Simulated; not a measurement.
# Pd2Ge, a composed functional: a self-consistent calculation at fixed positions

Program: an electronic-structure code (development build), plane waves with its own PAW datasets. The cell is a known structure type with other elements put in, then strained and with its atoms displaced. It was generated, and needn't be a real material.

## Input

Lengths are in Å, energies in eV and positions fractional. Keys for the starting density, mixing and convergence are left out.

```yaml
crystal:
  lattice:
    - [0.036788, 3.947445, -0.010279]
    - [3.969401, 0.036788, 0.00608]
    - [1.998502, 1.999879, -2.985677]
  atoms:
    - { symbol: Pd, position: [0.761976, 0.320972, 0.485668] }
    - { symbol: Pd, position: [0.230755, 0.74685, 0.49297] }
    - { symbol: Ge, position: [0.027739, 0.986408, 0.000813] }
kpoints:
  mp_grid: { grid: [6, 5, 6], shift: [0.0, 0.5, 0.0] }
magnetization:
  spin_polarized: false
scf:
  occupations: { method: fermi_dirac }
  lower_state_search: "off"
hamiltonian:
  pseudopotentials: { kind: paw }
  xc: { exchange: r2scan, correlation: pbesol }
basis:
  ecutwfc: 500
```

## Result

- Free energy: -18296.8123 eV per cell, -6098.9374 eV per atom (its zero depends on the PAW datasets)
- Energy extrapolated to zero smearing: -18296.7942 eV per cell
- Valence electrons: 50
- k-points at the start of the run: 92
- Spin: not polarised

Electrons near each atom are the smooth valence density's integral over a sphere (radii in Å: Pd 1.40, Ge 1.40). The spheres may overlap, only waves up to 11 Å⁻¹ are summed, and the values aren't ionic charges.

| Atom | Electrons |
|---|---|
| Pd 1 | 17.66 |
| Pd 2 | 17.63 |
| Ge 3 | 13.63 |

Long-wave Fourier components of the smooth valence density, as its integral over the cell times exp(-iG·r), in electrons:

| h k l | d, Å | Re | Im |
|---|---|---|---|
| 0 1 0 | 3.309 | 4.43 | 2.10 |
| 1 0 1 | 3.300 | 8.09 | -1.98 |
| 0 1 1 | 3.300 | 15.3 | 0.05 |
| 1 0 0 | 3.284 | 12.4 | -1.70 |
| 0 0 1 | 2.983 | -13.5 | -1.63 |
| 1 1 1 | 2.825 | -11.7 | 1.73 |
| 1 -1 0 | 2.773 | -12.1 | -7.49 |
| 1 1 2 | 2.053 | 22.2 | -1.55 |
| 1 1 0 | 2.050 | 21.7 | -3.42 |
| 1 -1 1 | 2.037 | 21.5 | 2.57 |
| 1 -1 -1 | 2.025 | 22.0 | 0.65 |
| 0 2 1 | 1.984 | 19.6 | -3.47 |
| 2 0 1 | 1.973 | 21.0 | -0.89 |
| 0 1 -1 | 1.780 | 9.46 | -0.24 |

This state isn't known to be the ground state.
